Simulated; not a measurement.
# Cr2Si2O6, a composed functional: a self-consistent calculation at fixed positions

Program: an electronic-structure code (development build), plane waves with its own PAW datasets. The cell is a known structure type with other elements put in, at an estimated volume. It was generated, and needn't be a real material.

## Input

Lengths are in Å, energies in eV and positions fractional. Keys for the starting density, mixing and convergence are left out.

```yaml
crystal:
  lattice:
    - [0.0, 5.562413, 0.0]
    - [5.118679, -2.781207, 0.0]
    - [0.0, 0.0, -2.533447]
  atoms:
    - { symbol: Cr, position: [0.5, 0.5, 0.0] }
    - { symbol: Cr, position: [0.0, 0.5, 0.0] }
    - { symbol: Si, position: [0.0, 0.0, 0.0] }
    - { symbol: Si, position: [0.5, 0.0, 0.5] }
    - { symbol: O, position: [0.702, 0.0, 0.0] }
    - { symbol: O, position: [0.298, 0.0, 0.0] }
    - { symbol: O, position: [0.336, 0.672, 0.5] }
    - { symbol: O, position: [0.664, 0.328, 0.5] }
    - { symbol: O, position: [0.115, 0.23, 0.5] }
    - { symbol: O, position: [0.885, 0.77, 0.5] }
kpoints:
  mp_grid: { grid: [2, 2, 4], shift: [0, 0, 0] }
magnetization:
  spin_polarized: false
scf:
  occupations: { method: fermi_dirac }
hamiltonian:
  pseudopotentials: { kind: paw }
  xc: { preset: r2scan0, exx: 0.132 }
basis:
  ecutwfc: 500
```

## Result

The hybrid ran on the mesh above. Its free energy and density were then corrected to a 4×4×7 mesh, by adding the change that an r2SCAN run showed between the two meshes.

- Free energy: -11452.1704 eV per cell, -1145.2170 eV per atom (its zero depends on the PAW datasets)
- Valence electrons: 72
- k-points at the start of the run: 9
- Spin: not polarised

Electrons near each atom are the smooth valence density's integral over a sphere (radii in Å: Cr 1.40, Si 1.40, O 0.95). The spheres may overlap, only waves up to 11 Å⁻¹ are summed, and the values aren't ionic charges.

| Atom | Electrons |
|---|---|
| Cr 1 | 13.76 |
| Cr 2 | 13.76 |
| Si 3 | 8.14 |
| Si 4 | 8.43 |
| O 5 | 6.25 |
| O 6 | 6.25 |
| O 7 | 6.02 |
| O 8 | 6.02 |
| O 9 | 6.04 |
| O 10 | 6.04 |

Long-wave Fourier components of the smooth valence density, as its integral over the cell times exp(-iG·r), in electrons:

| h k l | d, Å | Re | Im |
|---|---|---|---|
| 0 1 0 | 5.119 | -11.9 | 0.00 |
| 1 0 0 | 4.888 | -0.72 | 0.00 |
| 1 -1 0 | 4.888 | -0.72 | 0.00 |
| 1 1 0 | 2.909 | 1.31 | 0.00 |
| 1 -2 0 | 2.909 | 1.31 | 0.00 |
| 2 -1 0 | 2.781 | -6.31 | 0.00 |
| 0 2 0 | 2.559 | 13.7 | 0.00 |
| 0 0 1 | 2.533 | 8.88 | 0.00 |
| 2 0 0 | 2.444 | 8.02 | 0.00 |
| 2 -2 0 | 2.444 | 8.02 | 0.00 |
| 0 1 1 | 2.271 | -5.52 | 0.00 |
| 0 1 -1 | 2.271 | -5.52 | 0.00 |
| 1 0 1 | 2.249 | -3.29 | 0.00 |
| 1 0 -1 | 2.249 | -3.29 | 0.00 |

This state isn't known to be the ground state.
